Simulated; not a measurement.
# Si4Ni4Er4, r2SCAN: a self-consistent calculation at fixed positions

Program: an electronic-structure code (development build), plane waves with its own PAW datasets. The cell is a known structure type with other elements put in, then strained and with its atoms displaced. It was generated, and needn't be a real material.

## Input

Lengths are in Å, energies in eV and positions fractional. Keys for the starting density, mixing and convergence are left out.

```yaml
crystal:
  lattice:
    - [6.828146, -0.016544, -0.027041]
    - [-0.010217, 4.139229, -0.073422]
    - [-0.029891, -0.131409, 7.123682]
  atoms:
    - { symbol: Si, position: [0.252722, 0.247988, 0.39943] }
    - { symbol: Si, position: [0.192623, 0.744645, 0.87877] }
    - { symbol: Si, position: [0.75353, 0.258921, 0.123683] }
    - { symbol: Si, position: [0.731966, 0.748525, 0.611247] }
    - { symbol: Ni, position: [0.168094, 0.248509, 0.06987] }
    - { symbol: Ni, position: [0.373135, 0.761222, 0.563566] }
    - { symbol: Ni, position: [0.646484, 0.230441, 0.427139] }
    - { symbol: Ni, position: [0.845144, 0.745299, 0.931169] }
    - { symbol: Er, position: [0.996641, 0.248306, 0.715119] }
    - { symbol: Er, position: [0.479887, 0.749059, 0.19141] }
    - { symbol: Er, position: [0.501476, 0.244773, 0.801176] }
    - { symbol: Er, position: [0.995919, 0.777283, 0.307108] }
kpoints:
  mp_grid: { grid: [3, 4, 3], shift: [0.5, 0.0, 0.5] }
magnetization:
  spin_polarized: false
scf:
  occupations: { method: fermi_dirac }
  lower_state_search: standard
hamiltonian:
  pseudopotentials: { kind: paw }
  xc: r2scan
basis:
  ecutwfc: 500
```

## Result

- Free energy: -74331.4312 eV per cell, -6194.2859 eV per atom (its zero depends on the PAW datasets)
- Energy extrapolated to zero smearing: -74330.6706 eV per cell
- Valence electrons: 176
- k-points at the start of the run: 19
- Spin: not polarised

Electrons near each atom are the smooth valence density's integral over a sphere (radii in Å: Si 1.40, Ni 1.38, Er 1.40). The spheres may overlap, only waves up to 11 Å⁻¹ are summed, and the values aren't ionic charges.

| Atom | Electrons |
|---|---|
| Si 1 | 3.52 |
| Si 2 | 3.58 |
| Si 3 | 3.50 |
| Si 4 | 3.57 |
| Ni 5 | 17.76 |
| Ni 6 | 17.75 |
| Ni 7 | 17.77 |
| Ni 8 | 17.82 |
| Er 9 | 20.19 |
| Er 10 | 20.09 |
| Er 11 | 20.08 |
| Er 12 | 20.10 |

Long-wave Fourier components of the smooth valence density, as its integral over the cell times exp(-iG·r), in electrons:

| h k l | d, Å | Re | Im |
|---|---|---|---|
| 0 0 1 | 7.120 | 1.62 | 0.24 |
| 1 0 0 | 6.828 | -3.28 | -0.59 |
| 1 0 -1 | 4.949 | 16.0 | -3.44 |
| 1 0 1 | 4.908 | 9.29 | -1.19 |
| 0 1 0 | 4.137 | 6.10 | -0.21 |
| 0 1 -1 | 3.635 | -35.9 | 0.80 |
| 0 0 2 | 3.560 | -12.5 | 3.56 |
| 1 -1 0 | 3.546 | 1.32 | 0.33 |
| 1 1 0 | 3.530 | -0.38 | 0.11 |
| 0 1 1 | 3.522 | 27.7 | -4.12 |
| 2 0 0 | 3.414 | 39.6 | 5.41 |
| 1 -1 1 | 3.209 | 36.2 | -2.26 |
| 1 1 -1 | 3.208 | -38.3 | 3.84 |
| 1 0 -2 | 3.167 | 26.4 | -6.09 |

This state isn't known to be the ground state.
